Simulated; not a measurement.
# Tb2Cl2O4H4Pt, PBE: a self-consistent calculation at fixed positions

Program: an electronic-structure code (development build), plane waves with its own PAW datasets. The cell is a crystal's, with a point defect. It was generated, and needn't be a real material.

## Input

Lengths are in Å, energies in eV and positions fractional. Keys for the starting density, mixing and convergence are left out.

```yaml
crystal:
  lattice:
    - [6.289308, 0.094811, -0.181851]
    - [0.05716, 3.763307, 0.078804]
    - [-2.54415, 0.097153, 6.617305]
  atoms:
    - { symbol: Tb, position: [0.312352, 0.244903, 0.118735] }
    - { symbol: Tb, position: [0.699377, 0.756235, 0.878886] }
    - { symbol: Cl, position: [0.258277, 0.764368, 0.436011] }
    - { symbol: Cl, position: [0.771917, 0.264898, 0.565176] }
    - { symbol: O, position: [0.09806, 0.754464, 0.915739] }
    - { symbol: O, position: [0.895729, 0.273114, 0.086966] }
    - { symbol: H, position: [0.122043, 0.740641, 0.766371] }
    - { symbol: H, position: [0.875308, 0.226494, 0.220044] }
    - { symbol: O, position: [0.561174, 0.740868, 0.164866] }
    - { symbol: O, position: [0.426784, 0.260438, 0.817768] }
    - { symbol: H, position: [0.696002, 0.763, 0.309138] }
    - { symbol: H, position: [0.316732, 0.254934, 0.699607] }
    - { symbol: Pt, position: [0.94719, 0.638196, 0.487691] }
kpoints:
  mp_grid: { grid: [3, 5, 3], shift: [0.5, 0.0, 0.0] }
magnetization:
  spin_polarized: false
scf:
  occupations: { method: fermi_dirac }
  lower_state_search: "off"
hamiltonian:
  pseudopotentials: { kind: paw }
  xc: pbe
basis:
  ecutwfc: 420
```

## Result

- Free energy: -36900.4527 eV per cell, -2838.4964 eV per atom (its zero depends on the PAW datasets)
- Energy extrapolated to zero smearing: -36899.6018 eV per cell
- Valence electrons: 98
- k-points at the start of the run: 23
- Spin: not polarised

Electrons near each atom are the smooth valence density's integral over a sphere (radii in Å: Tb 1.40, Cl 1.28, O 0.95, H 0.66, Pt 1.40). The spheres may overlap, only waves up to 11 Å⁻¹ are summed, and the values aren't ionic charges.

| Atom | Electrons |
|---|---|
| Tb 1 | 16.74 |
| Tb 2 | 16.75 |
| Cl 3 | 6.42 |
| Cl 4 | 6.70 |
| O 5 | 5.72 |
| O 6 | 5.81 |
| H 7 | 0.79 |
| H 8 | 0.96 |
| O 9 | 5.79 |
| O 10 | 5.95 |
| H 11 | 1.01 |
| H 12 | 1.40 |
| Pt 13 | 17.68 |

Long-wave Fourier components of the smooth valence density, as its integral over the cell times exp(-iG·r), in electrons:

| h k l | d, Å | Re | Im |
|---|---|---|---|
| 0 0 1 | 6.537 | 12.0 | -0.78 |
| 1 0 0 | 5.801 | 3.40 | 5.21 |
| 1 0 -1 | 5.527 | -5.13 | -4.45 |
| 0 1 0 | 3.760 | -8.56 | 9.94 |
| 1 0 1 | 3.688 | -27.6 | -3.99 |
| 1 0 -2 | 3.480 | 30.2 | 1.43 |
| 0 1 1 | 3.321 | -2.05 | -8.13 |
| 0 0 2 | 3.268 | 15.6 | 1.13 |
| 1 1 0 | 3.220 | -24.1 | 5.19 |
| 0 1 -1 | 3.201 | 16.8 | -9.01 |
| 2 0 -1 | 3.139 | -19.6 | -5.68 |
| 1 1 -1 | 3.117 | -2.98 | -4.87 |
| 1 -1 -1 | 3.100 | 18.2 | 8.37 |
| 1 -1 0 | 3.094 | 9.36 | -11.5 |

This state isn't known to be the ground state.
